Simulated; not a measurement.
# YB2Ru3, RPBE: a self-consistent calculation at fixed positions

Program: an electronic-structure code (development build), plane waves with its own PAW datasets. The cell is strained, with displaced atoms. It was generated, and needn't be a real material.

## Input

Lengths are in Å, energies in eV and positions fractional. Keys for the starting density, mixing and convergence are left out.

```yaml
crystal:
  lattice:
    - [5.575139, -0.076488, -0.140189]
    - [-2.853811, 4.950016, 0.155831]
    - [-0.077448, 0.054693, 2.962576]
  atoms:
    - { symbol: "Y", position: [0.999784, 0.972003, 0.007712] }
    - { symbol: B, position: [0.356552, 0.685428, 0.028673] }
    - { symbol: B, position: [0.651031, 0.310978, 0.036547] }
    - { symbol: Ru, position: [0.490782, 0.964135, 0.531981] }
    - { symbol: Ru, position: [0.519048, 0.5084, 0.518621] }
    - { symbol: Ru, position: [0.961989, 0.478383, 0.518047] }
kpoints:
  mp_grid: { grid: [4, 4, 6], shift: [0.0, 0.0, 0.5] }
magnetization:
  spin_polarized: false
scf:
  occupations: { method: fermi_dirac }
  lower_state_search: "off"
hamiltonian:
  pseudopotentials: { kind: paw }
  xc: rpbe
basis:
  ecutwfc: 420
```

## Result

- Free energy: -21829.3108 eV per cell, -3638.2185 eV per atom (its zero depends on the PAW datasets)
- Energy extrapolated to zero smearing: -21829.2301 eV per cell
- Valence electrons: 65
- k-points at the start of the run: 48
- Spin: not polarised

Electrons near each atom are the smooth valence density's integral over a sphere (radii in Å: Y 1.40, B 1.15, Ru 1.40). The spheres may overlap, only waves up to 11 Å⁻¹ are summed, and the values aren't ionic charges.

| Atom | Electrons |
|---|---|
| Y 1 | 8.98 |
| B 2 | 3.23 |
| B 3 | 3.20 |
| Ru 4 | 15.64 |
| Ru 5 | 15.47 |
| Ru 6 | 15.44 |

Long-wave Fourier components of the smooth valence density, as the integral over the cell of the density times exp(-iG·r), in electrons:

| h k l | d, Å | Re | Im |
|---|---|---|---|
| 0 1 0 | 4.908 | -7.15 | 3.26 |
| 1 -1 0 | 4.898 | -7.27 | -1.36 |
| 1 0 0 | 4.790 | -8.01 | 3.97 |
| 0 0 1 | 2.958 | -20.4 | 3.28 |
| 1 -2 0 | 2.853 | -1.52 | 1.60 |
| 1 1 0 | 2.790 | -1.21 | -6.65 |
| 2 -1 0 | 2.784 | -1.39 | -3.34 |
| 1 -1 -1 | 2.605 | 11.5 | 0.94 |
| 0 1 1 | 2.574 | 11.5 | -0.69 |
| 1 0 -1 | 2.547 | 11.4 | -0.78 |
| 0 1 -1 | 2.495 | 11.7 | -0.10 |
| 1 0 1 | 2.488 | 10.7 | -3.93 |
| 1 -1 1 | 2.466 | 10.4 | -2.10 |
| 0 2 0 | 2.454 | 24.5 | 6.12 |

This state isn't known to be the ground state.
